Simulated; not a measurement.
# Cd8Cu2Rb4, r2SCAN: a self-consistent calculation at fixed positions

Program: an electronic-structure code (development build), plane waves with its own PAW datasets. The cell is a known structure type with other elements put in, at an estimated volume. It was generated, and needn't be a real material.

## Input

Lengths are in Å, energies in eV and positions fractional. Keys for the starting density, mixing and convergence are left out.

```yaml
crystal:
  lattice:
    - [0.0, 7.140039, 0.0]
    - [7.705527, -3.570019, 0.0]
    - [0.0, 0.0, -7.130118]
  atoms:
    - { symbol: Cd, position: [0.1496, 0.2992, 0.0] }
    - { symbol: Cd, position: [0.3504, 0.7008, 0.5] }
    - { symbol: Cd, position: [0.8504, 0.7008, 0.0] }
    - { symbol: Cd, position: [0.6496, 0.2992, 0.5] }
    - { symbol: Cd, position: [0.234, 0.0, 0.768] }
    - { symbol: Cd, position: [0.266, 0.0, 0.268] }
    - { symbol: Cd, position: [0.766, 0.0, 0.232] }
    - { symbol: Cd, position: [0.734, 0.0, 0.732] }
    - { symbol: Cu, position: [0.0, 0.0, 0.0] }
    - { symbol: Cu, position: [0.5, 0.0, 0.5] }
    - { symbol: Rb, position: [0.3584, 0.7168, 0.0] }
    - { symbol: Rb, position: [0.1416, 0.2832, 0.5] }
    - { symbol: Rb, position: [0.6416, 0.2832, 0.0] }
    - { symbol: Rb, position: [0.8584, 0.7168, 0.5] }
kpoints:
  mp_grid: { grid: [3, 3, 3], shift: [0.0, 0.5, 0.0] }
magnetization:
  spin_polarized: false
scf:
  occupations: { method: fermi_dirac, width: 0.1144 }
  lower_state_search: "off"
hamiltonian:
  pseudopotentials: { kind: paw }
  xc: r2scan
basis:
  ecutwfc: 500
```

## Result

- Free energy: -92515.7091 eV per cell, -6608.2649 eV per atom (its zero depends on the PAW datasets)
- Energy extrapolated to zero smearing: -92515.6001 eV per cell
- Valence electrons: 234
- k-points at the start of the run: 8
- Spin: not polarised

Electrons near each atom are the smooth valence density's integral over a sphere (radii in Å: Cd 1.40, Cu 1.40, Rb 1.40). The spheres may overlap, only waves up to 11 Å⁻¹ are summed, and the values aren't ionic charges.

| Atom | Electrons |
|---|---|
| Cd 1 | 18.82 |
| Cd 2 | 18.82 |
| Cd 3 | 18.82 |
| Cd 4 | 18.82 |
| Cd 5 | 18.84 |
| Cd 6 | 18.84 |
| Cd 7 | 18.84 |
| Cd 8 | 18.84 |
| Cu 9 | 19.15 |
| Cu 10 | 19.15 |
| Rb 11 | 7.53 |
| Rb 12 | 7.53 |
| Rb 13 | 7.53 |
| Rb 14 | 7.53 |

Long-wave Fourier components of the smooth valence density, as its integral over the cell times exp(-iG·r), in electrons:

| h k l | d, Å | Re | Im |
|---|---|---|---|
| 0 1 0 | 7.705 | 81.9 | 0.00 |
| 1 0 1 | 4.795 | 58.8 | 0.00 |
| 1 0 -1 | 4.795 | 58.8 | 0.00 |
| 1 -1 1 | 4.795 | 58.8 | 0.00 |
| 1 -1 -1 | 4.795 | 58.8 | 0.00 |
| 0 2 0 | 3.853 | 24.1 | 0.00 |
| 1 1 1 | 3.599 | -6.72 | 0.00 |
| 1 1 -1 | 3.599 | -6.72 | 0.00 |
| 1 -2 1 | 3.599 | -6.72 | 0.00 |
| 1 -2 -1 | 3.599 | -6.72 | 0.00 |
| 2 -1 0 | 3.570 | 52.7 | 0.00 |
| 0 0 2 | 3.565 | 53.0 | 0.00 |
| 2 0 0 | 3.239 | -46.3 | 0.00 |
| 2 -2 0 | 3.239 | -46.3 | 0.00 |

This state isn't known to be the ground state.
